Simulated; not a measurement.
# Ag2InSm, r2SCAN0: a self-consistent calculation at fixed positions

Program: an electronic-structure code (development build), plane waves with its own PAW datasets. The cell is a known structure type with other elements put in, at an estimated volume. It was generated, and needn't be a real material.

## Input

Lengths are in Å, energies in eV and positions fractional. Keys for the starting density, mixing and convergence are left out.

```yaml
crystal:
  lattice:
    - [0.0, 3.5335513, 3.5335513]
    - [3.5335513, 0.0, 3.5335513]
    - [3.5335513, 3.5335513, 0.0]
  atoms:
    - { symbol: Ag, position: [0.25, 0.25, 0.25] }
    - { symbol: Ag, position: [0.75, 0.75, 0.75] }
    - { symbol: In, position: [0.0, 0.0, 0.0] }
    - { symbol: Sm, position: [0.5, 0.5, 0.5] }
kpoints:
  mp_grid: { grid: [3, 3, 3], shift: [0, 0, 0] }
magnetization:
  spin_polarized: false
scf:
  occupations: { method: fermi_dirac }
hamiltonian:
  pseudopotentials: { kind: paw }
  xc: r2scan0
basis:
  ecutwfc: 500
```

## Result

The hybrid ran on the mesh above. Its free energy and density were then corrected to a 5×5×5 mesh, by adding the change that an r2SCAN run showed between the two meshes.

- Free energy: -29069.4714 eV per cell, -7267.3678 eV per atom (its zero depends on the PAW datasets)
- Valence electrons: 67
- Spin: not polarised

Electrons near each atom are the smooth valence density's integral over a sphere (radii in Å: Ag 1.40, In 1.40, Sm 1.40). The spheres may overlap, only waves up to 11 Å⁻¹ are summed, and the values aren't ionic charges.

| Atom | Electrons |
|---|---|
| Ag 1 | 18.14 |
| Ag 2 | 18.14 |
| In 3 | 11.45 |
| Sm 4 | 13.80 |

Long-wave Fourier components of the smooth valence density, as its integral over the cell times exp(-iG·r), in electrons:

| h k l | d, Å | Re | Im |
|---|---|---|---|
| 0 1 0 | 4.080 | -1.64 | 0.00 |
| 1 0 0 | 4.080 | -1.64 | 0.00 |
| 0 0 1 | 4.080 | -1.64 | 0.00 |
| 1 1 1 | 4.080 | -1.64 | 0.00 |
| 1 1 0 | 3.534 | -9.47 | 0.00 |
| 0 1 1 | 3.534 | -9.47 | 0.00 |
| 1 0 1 | 3.534 | -9.47 | 0.00 |
| 0 1 -1 | 2.499 | 35.1 | 0.00 |
| 1 0 -1 | 2.499 | 35.2 | 0.00 |
| 1 2 1 | 2.499 | 35.1 | 0.00 |
| 1 -1 0 | 2.499 | 35.2 | 0.00 |
| 2 1 1 | 2.499 | 35.2 | 0.00 |
| 1 1 2 | 2.499 | 35.1 | 0.00 |
| 0 2 1 | 2.131 | -0.66 | 0.00 |

This state isn't known to be the ground state.
